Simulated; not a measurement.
# Ba2Ti2O6, r2SCAN: a self-consistent calculation at fixed positions

Program: an electronic-structure code (development build), plane waves with its own PAW datasets. The cell matches entry 9014774 of the Crystallography Open Database, at 1.028 times its volume per atom.

## Input

Lengths are in Å, energies in eV and positions fractional. Keys for the starting density, mixing and convergence are left out.

```yaml
crystal:
  lattice:
    - [-4.02718163, 2.86091387, 2.86747444]
    - [0.0, -2.86091387, 2.86747444]
    - [-4.02718163, -2.86091387, -2.86747444]
  atoms:
    - { symbol: Ba, position: [0.0, 0.0, 0.0] }
    - { symbol: Ba, position: [0.5, 0.0, 0.5] }
    - { symbol: Ti, position: [0.005, 0.51, 0.495] }
    - { symbol: Ti, position: [0.505, 0.51, 0.995] }
    - { symbol: O, position: [0.245, 0.49, 0.755] }
    - { symbol: O, position: [0.745, 0.49, 0.255] }
    - { symbol: O, position: [0.495, 0.984, 0.005] }
    - { symbol: O, position: [0.995, 0.984, 0.505] }
    - { symbol: O, position: [0.242, 0.49, 0.258] }
    - { symbol: O, position: [0.742, 0.49, 0.758] }
kpoints:
  mp_grid: { grid: [3, 5, 3], shift: [0.5, 0.0, 0.5] }
magnetization:
  spin_polarized: false
scf:
  occupations: { method: fermi_dirac }
hamiltonian:
  pseudopotentials: { kind: paw }
  xc: r2scan
basis:
  ecutwfc: 500
```

## Result

- Free energy: -20367.5835 eV per cell, -2036.7583 eV per atom (its zero depends on the PAW datasets)
- Energy extrapolated to zero smearing: -20367.5835 eV per cell
- Valence electrons: 80
- k-points at the start of the run: 16
- Spin: not polarised

Electrons near each atom are the smooth valence density's integral over a sphere (radii in Å: Ba 1.40, Ti 1.40, O 0.95). The spheres may overlap, only waves up to 11 Å⁻¹ are summed, and the values aren't ionic charges.

| Atom | Electrons |
|---|---|
| Ba 1 | 7.42 |
| Ba 2 | 7.42 |
| Ti 3 | 11.57 |
| Ti 4 | 11.57 |
| O 5 | 5.72 |
| O 6 | 5.72 |
| O 7 | 5.73 |
| O 8 | 5.73 |
| O 9 | 5.73 |
| O 10 | 5.73 |

Long-wave Fourier components of the smooth valence density, as its integral over the cell times exp(-iG·r), in electrons:

| h k l | d, Å | Re | Im |
|---|---|---|---|
| 0 1 0 | 4.051 | -17.0 | 0.86 |
| 1 0 -1 | 4.051 | -17.0 | 0.86 |
| 1 0 1 | 4.027 | -17.0 | 0.00 |
| 1 1 -1 | 2.868 | 11.2 | -3.58 |
| 1 -1 -1 | 2.861 | 11.1 | 0.00 |
| 0 0 2 | 2.856 | 11.1 | 1.79 |
| 1 1 1 | 2.856 | 11.1 | -1.79 |
| 1 -1 1 | 2.856 | 11.1 | 1.79 |
| 2 0 0 | 2.856 | 11.1 | -1.79 |
| 0 1 -2 | 2.336 | 14.3 | 4.84 |
| 2 1 0 | 2.336 | 14.3 | 4.84 |
| 0 1 2 | 2.332 | 14.4 | 0.00 |
| 2 -1 0 | 2.332 | 14.4 | 0.00 |
| 0 2 0 | 2.025 | 29.9 | 1.63 |

This state isn't known to be the ground state.
